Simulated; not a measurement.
# Ni2CaS2, r2SCAN: a self-consistent calculation at fixed positions

Program: an electronic-structure code (development build), plane waves with its own PAW datasets. The cell is a known structure type with other elements put in, at an estimated volume. It was generated, and needn't be a real material.

## Input

Lengths are in Å, energies in eV and positions fractional. Keys for the starting density, mixing and convergence are left out.

```yaml
crystal:
  lattice:
    - [1.928572, 3.340385, 0.0]
    - [-1.928572, 3.340385, 0.0]
    - [0.0, 0.0, 6.385825]
  atoms:
    - { symbol: Ni, position: [0.3333, 0.3334, 0.37649] }
    - { symbol: Ni, position: [0.6667, 0.6666, 0.62351] }
    - { symbol: Ca, position: [0.0, 0.0, 0.0] }
    - { symbol: S, position: [0.3333, 0.3334, 0.7463] }
    - { symbol: S, position: [0.6667, 0.6666, 0.2537] }
kpoints:
  mp_grid: { grid: [5, 5, 3], shift: [0.0, 0.0, 0.5] }
magnetization:
  spin_polarized: false
scf:
  occupations: { method: gaussian, width: 0.0561 }
  lower_state_search: "off"
hamiltonian:
  pseudopotentials: { kind: paw }
  xc: r2scan
basis:
  ecutwfc: 500
```

## Result

- Free energy: -15328.5555 eV per cell, -3065.7111 eV per atom (its zero depends on the PAW datasets)
- Energy extrapolated to zero smearing: -15328.5483 eV per cell
- Valence electrons: 58
- k-points at the start of the run: 24
- Spin: not polarised

Electrons near each atom are the smooth valence density's integral over a sphere (radii in Å: Ni 1.38, Ca 1.40, S 1.32). The spheres may overlap, only waves up to 11 Å⁻¹ are summed, and the values aren't ionic charges.

| Atom | Electrons |
|---|---|
| Ni 1 | 17.67 |
| Ni 2 | 17.67 |
| Ca 3 | 8.59 |
| S 4 | 5.55 |
| S 5 | 5.55 |

Long-wave Fourier components of the smooth valence density, as its integral over the cell times exp(-iG·r), in electrons:

| h k l | d, Å | Re | Im |
|---|---|---|---|
| 0 0 1 | 6.386 | -15.7 | 0.00 |
| 1 0 0 | 3.340 | -11.3 | 0.00 |
| 1 1 0 | 3.340 | -11.3 | 0.00 |
| 0 1 0 | 3.340 | -11.3 | 0.00 |
| 0 0 2 | 3.193 | 0.62 | 0.00 |
| 1 0 1 | 2.960 | 3.21 | 0.00 |
| 1 0 -1 | 2.960 | 27.2 | 0.00 |
| 1 1 1 | 2.960 | 27.2 | 0.00 |
| 1 1 -1 | 2.960 | 3.21 | 0.00 |
| 0 1 1 | 2.960 | 3.22 | 0.00 |
| 0 1 -1 | 2.960 | 27.2 | 0.00 |
| 1 0 2 | 2.308 | 25.8 | 0.00 |
| 1 0 -2 | 2.308 | -14.7 | 0.00 |
| 1 1 2 | 2.308 | -14.7 | 0.00 |

This state isn't known to be the ground state.
